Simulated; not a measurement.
# Te4K4Mn2, PBE: a self-consistent calculation at fixed positions

Program: an electronic-structure code (development build), plane waves with its own PAW datasets. The cell is strained, with displaced atoms. It was generated, and needn't be a real material.

## Input

Lengths are in Å, energies in eV and positions fractional. Keys for the starting density, mixing and convergence are left out.

```yaml
crystal:
  lattice:
    - [0.139625, -0.144116, 6.881151]
    - [7.678549, -0.036655, 0.151916]
    - [3.734893, 7.356002, -3.512498]
  atoms:
    - { symbol: Te, position: [0.887118, 0.29218, 0.822867] }
    - { symbol: Te, position: [0.087804, 0.678588, 0.202403] }
    - { symbol: Te, position: [0.589749, 0.124181, 0.211256] }
    - { symbol: Te, position: [0.414076, 0.909357, 0.792371] }
    - { symbol: K, position: [0.107182, 0.196231, 0.26987] }
    - { symbol: K, position: [0.821829, 0.826254, 0.691151] }
    - { symbol: K, position: [0.357844, 0.449864, 0.71342] }
    - { symbol: K, position: [0.653619, 0.522237, 0.300409] }
    - { symbol: Mn, position: [0.231736, 0.972012, 0.010428] }
    - { symbol: Mn, position: [0.773097, 0.010268, 0.983131] }
kpoints:
  mp_grid: { grid: [3, 3, 3], shift: [0.5, 0.0, 0.5] }
magnetization:
  spin_polarized: false
scf:
  occupations: { method: fermi_dirac }
  lower_state_search: "off"
hamiltonian:
  pseudopotentials: { kind: paw }
  xc: pbe
basis:
  ecutwfc: 420
```

## Result

- Free energy: -41871.2533 eV per cell, -4187.1253 eV per atom (its zero depends on the PAW datasets)
- Energy extrapolated to zero smearing: -41870.9866 eV per cell
- Valence electrons: 130
- k-points at the start of the run: 14
- Spin: not polarised

Electrons near each atom are the smooth valence density's integral over a sphere (radii in Å: Te 1.40, K 1.40, Mn 1.40). The spheres may overlap, only waves up to 11 Å⁻¹ are summed, and the values aren't ionic charges.

| Atom | Electrons |
|---|---|
| Te 1 | 14.21 |
| Te 2 | 14.14 |
| Te 3 | 14.08 |
| Te 4 | 14.10 |
| K 5 | 7.83 |
| K 6 | 7.82 |
| K 7 | 7.81 |
| K 8 | 7.81 |
| Mn 9 | 14.03 |
| Mn 10 | 14.28 |

Long-wave Fourier components of the smooth valence density, as its integral over the cell times exp(-iG·r), in electrons:

| h k l | d, Å | Re | Im |
|---|---|---|---|
| 0 0 1 | 7.297 | 37.9 | -0.74 |
| 0 1 0 | 6.815 | 30.9 | -3.54 |
| 0 1 1 | 6.769 | 29.2 | 3.26 |
| 1 0 -1 | 6.318 | 8.89 | 4.39 |
| 1 0 0 | 6.122 | 2.31 | 4.40 |
| 1 1 0 | 5.224 | 3.83 | 1.90 |
| 1 -1 -1 | 5.021 | 3.38 | -1.91 |
| 1 1 -1 | 4.324 | -12.1 | -0.72 |
| 1 -1 -2 | 4.185 | 27.9 | 5.50 |
| 1 1 1 | 4.176 | 25.5 | -2.77 |
| 0 1 -1 | 4.124 | 29.4 | -6.87 |
| 0 1 2 | 4.093 | 31.8 | 4.18 |
| 1 -1 0 | 4.090 | -21.5 | 0.43 |
| 1 0 -2 | 4.050 | 14.6 | -0.47 |

This state isn't known to be the ground state.
